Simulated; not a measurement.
# N8, PBEsol: a self-consistent calculation at fixed positions

Program: an electronic-structure code (development build), plane waves with its own PAW datasets. The cell is strained, with displaced atoms. It was generated, and needn't be a real material.

## Input

Lengths are in Å, energies in eV and positions fractional. Keys for the starting density, mixing and convergence are left out.

```yaml
crystal:
  lattice:
    - [5.4566306, -0.06433024, 0.00546139]
    - [-0.06433024, 5.63331705, -0.00086586]
    - [0.00546139, -0.00086586, 5.60758528]
  atoms:
    - { symbol: "N", position: [0.06115859, 0.04870223, 0.04483855] }
    - { symbol: "N", position: [0.4462666, 0.94210077, 0.57393256] }
    - { symbol: "N", position: [0.55318103, 0.44293882, 0.93245239] }
    - { symbol: "N", position: [0.95016922, 0.54886659, 0.44576602] }
    - { symbol: "N", position: [0.94145579, 0.94513964, 0.95726611] }
    - { symbol: "N", position: [0.56054693, 0.03607006, 0.4604416] }
    - { symbol: "N", position: [0.46015498, 0.55695187, 0.05016206] }
    - { symbol: "N", position: [0.05684927, 0.43337091, 0.54640952] }
kpoints:
  mp_grid: { grid: [4, 3, 3], shift: [0.0, 0.5, 0.0] }
magnetization:
  spin_polarized: false
scf:
  occupations: { method: gaussian, width: 0.133 }
  lower_state_search: "off"
hamiltonian:
  pseudopotentials: { kind: paw }
  xc: pbesol
total_charge: -1
basis:
  ecutwfc: 420
```

## Result

- Free energy: -3023.2870 eV per cell, -377.9109 eV per atom (its zero depends on the PAW datasets)
- Energy extrapolated to zero smearing: -3023.2595 eV per cell
- Valence electrons: 41
- k-points at the start of the run: 19
- Spin: not polarised

Electrons near each atom are the smooth valence density's integral over a sphere (radii in Å: N 1.02). The spheres may overlap, only waves up to 11 Å⁻¹ are summed, and the values aren't ionic charges.

| Atom | Electrons |
|---|---|
| N 1 | 5.99 |
| N 2 | 5.86 |
| N 3 | 5.75 |
| N 4 | 5.78 |
| N 5 | 5.99 |
| N 6 | 5.86 |
| N 7 | 5.75 |
| N 8 | 5.78 |

Long-wave Fourier components of the smooth valence density, as its integral over the cell times exp(-iG·r), in electrons:

| h k l | d, Å | Re | Im |
|---|---|---|---|
| 0 1 0 | 5.632 | 0.24 | 0.28 |
| 0 0 1 | 5.608 | 0.09 | 1.08 |
| 1 0 0 | 5.455 | -0.24 | 0.28 |
| 0 1 -1 | 3.974 | -0.05 | -0.26 |
| 0 1 1 | 3.973 | 0.66 | 0.71 |
| 1 -1 0 | 3.965 | 0.30 | 0.69 |
| 1 0 1 | 3.914 | -0.09 | -1.21 |
| 1 0 -1 | 3.906 | -0.36 | 1.42 |
| 1 1 0 | 3.874 | -0.27 | -0.80 |
| 1 -1 1 | 3.240 | 23.3 | -1.64 |
| 1 -1 -1 | 3.235 | 22.9 | -1.01 |
| 1 1 1 | 3.189 | 23.0 | 0.08 |
| 1 1 -1 | 3.186 | 22.6 | 0.06 |
| 0 2 0 | 2.816 | 19.1 | 1.40 |

This state isn't known to be the ground state.
